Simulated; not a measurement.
# Se4Rb2Tl2, B3LYP5: a self-consistent calculation at fixed positions

Program: an electronic-structure code (development build), plane waves with its own PAW datasets. The cell is a known structure type with other elements put in, at an estimated volume. It was generated, and needn't be a real material.

## Input

Lengths are in Å, energies in eV and positions fractional. Keys for the starting density, mixing and convergence are left out.

```yaml
crystal:
  lattice:
    - [4.406175, 0.0, 0.0]
    - [0.0, 4.743489, 0.0]
    - [0.0, 0.0, 12.649305]
  atoms:
    - { symbol: Se, position: [0.0, 0.5, 0.272] }
    - { symbol: Se, position: [0.5, 0.5, 0.772] }
    - { symbol: Se, position: [0.0, 0.5, 0.728] }
    - { symbol: Se, position: [0.5, 0.5, 0.228] }
    - { symbol: Rb, position: [0.0, 0.0, 0.0] }
    - { symbol: Rb, position: [0.5, 0.0, 0.5] }
    - { symbol: Tl, position: [0.5, 0.5, 0.0] }
    - { symbol: Tl, position: [0.0, 0.5, 0.5] }
kpoints:
  mp_grid: { grid: [3, 3, 1], shift: [0, 0, 0] }
magnetization:
  spin_polarized: false
scf:
  occupations: { method: fermi_dirac }
hamiltonian:
  pseudopotentials: { kind: paw }
  xc: b3lyp5
basis:
  ecutwfc: 420
```

## Result

The hybrid ran on the mesh above. Its free energy and density were then corrected to a 4×4×2 mesh, by adding the change that a BLYP run showed between the two meshes.

- Free energy: -51350.0960 eV per cell, -6418.7620 eV per atom (its zero depends on the PAW datasets)
- Valence electrons: 108
- k-points at the start of the run: 4
- Spin: not polarised

Electrons near each atom are the smooth valence density's integral over a sphere (radii in Å: Se 1.40, Rb 1.40, Tl 1.40). The spheres may overlap, only waves up to 11 Å⁻¹ are summed, and the values aren't ionic charges.

| Atom | Electrons |
|---|---|
| Se 1 | 15.25 |
| Se 2 | 15.25 |
| Se 3 | 15.25 |
| Se 4 | 15.25 |
| Rb 5 | 7.52 |
| Rb 6 | 7.52 |
| Tl 7 | 11.32 |
| Tl 8 | 11.32 |

Long-wave Fourier components of the smooth valence density, as its integral over the cell times exp(-iG·r), in electrons:

| h k l | d, Å | Re | Im |
|---|---|---|---|
| 0 0 2 | 6.325 | -19.5 | 0.00 |
| 0 1 0 | 4.744 | -61.1 | 0.00 |
| 1 0 1 | 4.161 | -14.1 | 0.00 |
| 1 0 -1 | 4.161 | -14.1 | 0.00 |
| 0 1 2 | 3.795 | 40.9 | 0.00 |
| 0 1 -2 | 3.795 | 40.9 | 0.00 |
| 0 0 4 | 3.162 | 61.7 | 0.00 |
| 1 1 1 | 3.128 | 29.3 | 0.00 |
| 1 1 -1 | 3.128 | 29.3 | 0.00 |
| 1 -1 1 | 3.128 | 29.3 | 0.00 |
| 1 -1 -1 | 3.128 | 29.3 | 0.00 |
| 1 0 3 | 3.046 | 12.4 | 0.00 |
| 1 0 -3 | 3.046 | 12.4 | 0.00 |
| 0 1 4 | 2.631 | -38.3 | 0.00 |

This state isn't known to be the ground state.
